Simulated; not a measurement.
# O5NdBaCo2, PBE +U: a self-consistent calculation at fixed positions

Program: an electronic-structure code (development build), plane waves with its own PAW datasets. The cell is strained, with displaced atoms. It was generated, and needn't be a real material.

## Input

Lengths are in Å, energies in eV and positions fractional. Keys for the starting density, mixing and convergence are left out.

```yaml
crystal:
  lattice:
    - [3.986009, 0.047376, 0.10278]
    - [0.047011, 3.823625, 0.067374]
    - [0.195465, 0.129125, 7.837076]
  symmetry: { detect: false, time_reversal: true }
  atoms:
    - { symbol: O, position: [0.952132, 0.053506, 0.515648] }
    - { symbol: O, position: [0.5384, 0.017616, 0.181691] }
    - { symbol: O, position: [0.468359, 0.995519, 0.792467] }
    - { symbol: O, position: [0.950286, 0.4875, 0.188103] }
    - { symbol: O, position: [0.967058, 0.497996, 0.801008] }
    - { symbol: Nd, position: [0.500771, 0.462939, 0.00798] }
    - { symbol: Ba, position: [0.48858, 0.462974, 0.483618] }
    - { symbol: Co, position: [0.974852, 0.01821, 0.248115] }
    - { symbol: Co, position: [0.009736, 0.999728, 0.743633] }
kpoints:
  mp_grid: { grid: [5, 5, 3], shift: [0.5, 0.0, 0.0] }
magnetization:
  spin_polarized: false
scf:
  occupations: { method: fermi_dirac }
hamiltonian:
  pseudopotentials: { kind: paw }
  xc: pbe
  hubbard:
    projectors: all-electron-ortho-atomic
    sites: [{ species: Nd, l: f, u_eff: 7.37 }]
basis:
  ecutwfc: 420
```

## Result

- Free energy: -26368.8902 eV per cell, -2929.8767 eV per atom (its zero depends on the PAW datasets)
- Energy extrapolated to zero smearing: -26368.7458 eV per cell
- Valence electrons: 88
- k-points at the start of the run: 38
- Spin: not polarised

Electrons near each atom are the smooth valence density's integral over a sphere (radii in Å: O 0.95, Nd 1.40, Ba 1.40, Co 1.39). The spheres may overlap, only waves up to 11 Å⁻¹ are summed, and the values aren't ionic charges.

| Atom | Electrons |
|---|---|
| O 1 | 5.68 |
| O 2 | 5.71 |
| O 3 | 5.62 |
| O 4 | 5.69 |
| O 5 | 5.63 |
| Nd 6 | 11.57 |
| Ba 7 | 7.44 |
| Co 8 | 17.18 |
| Co 9 | 17.33 |

Eigenvalues of the Hubbard occupation matrices (for one spin):

- Nd 6 4f: 0.01 0.01 0.01 0.01 0.03 0.53 0.99

Long-wave Fourier components of the smooth valence density, as the integral over the cell of the density times exp(-iG·r), in electrons:

| h k l | d, Å | Re | Im |
|---|---|---|---|
| 0 0 1 | 7.826 | 5.65 | -0.43 |
| 1 0 0 | 3.981 | 18.7 | 5.42 |
| 0 0 2 | 3.913 | -24.8 | -4.06 |
| 0 1 0 | 3.821 | 19.2 | -7.23 |
| 1 0 1 | 3.623 | -3.25 | 1.41 |
| 0 1 1 | 3.480 | -10.9 | 1.92 |
| 1 0 -1 | 3.479 | -13.6 | -1.20 |
| 0 1 -1 | 3.390 | -5.75 | -0.96 |
| 1 0 2 | 2.863 | -27.3 | -3.17 |
| 1 1 0 | 2.789 | 20.6 | -0.18 |
| 0 1 2 | 2.780 | -29.4 | -4.23 |
| 1 -1 0 | 2.726 | 18.5 | 1.22 |
| 1 0 -2 | 2.724 | -29.7 | -0.28 |
| 0 1 -2 | 2.690 | -26.7 | 1.16 |

This state isn't known to be the ground state. Spin polarisation was switched off, and a magnetic state may lie much lower.
